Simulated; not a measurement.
# SrCoO3, a composed functional: a self-consistent calculation at fixed positions

Program: an electronic-structure code (development build), plane waves with its own PAW datasets. The cell is a known structure type with other elements put in, at an estimated volume. It was generated, and needn't be a real material.

## Input

Lengths are in Å, energies in eV and positions fractional. Keys for the starting density, mixing and convergence are left out.

```yaml
crystal:
  lattice:
    - [3.966312, 0.0, 0.0]
    - [0.0, 3.966312, 0.0]
    - [0.0, 0.0, 3.966312]
  atoms:
    - { symbol: Sr, position: [0.5, 0.5, 0.5], spin: 0.0 }
    - { symbol: Co, position: [0.0, 0.0, 0.0], spin: 2.1 }
    - { symbol: O, position: [0.5, 0.0, 0.0], spin: 0.0 }
    - { symbol: O, position: [0.0, 0.5, 0.0], spin: 0.0 }
    - { symbol: O, position: [0.0, 0.0, 0.5], spin: 0.0 }
  symmetry: { detect: false, time_reversal: true }
kpoints:
  mp_grid: { grid: [5, 5, 5], shift: [0, 0, 0] }
magnetization:
  spin_polarized: true
scf:
  occupations: { method: gaussian, width: 0.1548 }
hamiltonian:
  pseudopotentials: { kind: paw }
  xc: { exchange: pbe, correlation: pbe, exx: { coeff: 0.244 } }
basis:
  ecutwfc: 420
```

## Result

- Free energy: -10373.2444 eV per cell, -2074.6489 eV per atom (its zero depends on the PAW datasets)
- Valence electrons: 45
- Spin: collinear
- Total spin moment of the cell: about 3.0 μB

Electrons near each atom are the smooth valence density's integral over a sphere (radii in Å: Sr 1.40, Co 1.39, O 0.95). The spheres may overlap, only waves up to 11 Å⁻¹ are summed, and the values aren't ionic charges. The spin moments are the program's own, from other spheres that don't overlap.

| Atom | Electrons | Spin moment, μB |
|---|---|---|
| Sr 1 | 7.98 | 0.00 |
| Co 2 | 16.84 | 2.77 |
| O 3 | 5.63 | -0.04 |
| O 4 | 5.64 | 0.20 |
| O 5 | 5.63 | -0.08 |

Long-wave Fourier components of the smooth valence density, as its integral over the cell times exp(-iG·r), in electrons:

| h k l | d, Å | Re | Im |
|---|---|---|---|
| 0 0 1 | 3.966 | 12.7 | 0.00 |
| 0 1 0 | 3.966 | 12.8 | 0.00 |
| 1 0 0 | 3.966 | 12.7 | 0.00 |
| 0 1 1 | 2.805 | 11.7 | 0.00 |
| 0 1 -1 | 2.805 | 11.7 | 0.00 |
| 1 0 1 | 2.805 | 11.7 | 0.00 |
| 1 0 -1 | 2.805 | 11.7 | 0.00 |
| 1 1 0 | 2.805 | 11.7 | 0.00 |
| 1 -1 0 | 2.805 | 11.7 | 0.00 |
| 1 1 1 | 2.290 | -3.34 | 0.00 |
| 1 1 -1 | 2.290 | -3.34 | 0.00 |
| 1 -1 1 | 2.290 | -3.33 | 0.00 |
| 1 -1 -1 | 2.290 | -3.33 | 0.00 |
| 0 0 2 | 1.983 | 20.4 | 0.00 |

This state isn't known to be the ground state.
